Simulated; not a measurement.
# H2Br2Hg2, PBE: a self-consistent calculation at fixed positions

Program: an electronic-structure code (development build), plane waves with its own PAW datasets. The cell is a known structure type with other elements put in, then strained and with its atoms displaced. It was generated, and needn't be a real material.

## Input

Lengths are in Å, energies in eV and positions fractional. Keys for the starting density, mixing and convergence are left out.

```yaml
crystal:
  lattice:
    - [3.953513, 0.023841, -0.033206]
    - [0.023841, 3.999943, -0.03656]
    - [-0.063743, -0.070181, 7.701153]
  atoms:
    - { symbol: H, position: [0.999882, 0.477422, 0.179067] }
    - { symbol: H, position: [0.513772, 0.003694, 0.816137] }
    - { symbol: Br, position: [0.001586, 0.51416, 0.620842] }
    - { symbol: Br, position: [0.517641, 0.995825, 0.393315] }
    - { symbol: Hg, position: [0.999299, 0.000881, 0.006271] }
    - { symbol: Hg, position: [0.529153, 0.502677, 0.005061] }
kpoints:
  mp_grid: { grid: [5, 5, 3], shift: [0.5, 0.0, 0.5] }
magnetization:
  spin_polarized: false
scf:
  occupations: { method: fermi_dirac, width: 0.042 }
  lower_state_search: "off"
hamiltonian:
  pseudopotentials: { kind: paw }
  xc: pbe
basis:
  ecutwfc: 420
```

## Result

- Free energy: -33220.6871 eV per cell, -5536.7812 eV per atom (its zero depends on the PAW datasets)
- Energy extrapolated to zero smearing: -33220.6700 eV per cell
- Valence electrons: 56
- k-points at the start of the run: 38
- Spin: not polarised

Electrons near each atom are the smooth valence density's integral over a sphere (radii in Å: H 0.66, Br 1.40, Hg 1.40). The spheres may overlap, only waves up to 11 Å⁻¹ are summed, and the values aren't ionic charges.

| Atom | Electrons |
|---|---|
| H 1 | 0.46 |
| H 2 | 0.45 |
| Br 3 | 5.85 |
| Br 4 | 5.85 |
| Hg 5 | 18.55 |
| Hg 6 | 18.55 |

Long-wave Fourier components of the smooth valence density, as its integral over the cell times exp(-iG·r), in electrons:

| h k l | d, Å | Re | Im |
|---|---|---|---|
| 0 0 1 | 7.699 | 28.2 | -0.88 |
| 0 1 0 | 3.999 | 0.03 | 0.53 |
| 1 0 0 | 3.953 | 0.28 | 3.28 |
| 0 0 2 | 3.850 | 29.6 | -2.22 |
| 0 1 -1 | 3.576 | -0.01 | 3.61 |
| 1 0 -1 | 3.540 | 0.14 | -1.14 |
| 0 1 1 | 3.523 | -0.47 | -3.92 |
| 1 0 1 | 3.493 | 0.76 | 5.81 |
| 1 1 0 | 2.828 | 17.4 | -1.94 |
| 0 1 -2 | 2.799 | 0.29 | -5.28 |
| 1 -1 0 | 2.795 | 17.4 | -1.57 |
| 1 0 -2 | 2.781 | -0.04 | 7.96 |
| 0 1 2 | 2.749 | 0.48 | 5.50 |
| 1 0 2 | 2.735 | -0.38 | -3.43 |

This state isn't known to be the ground state.
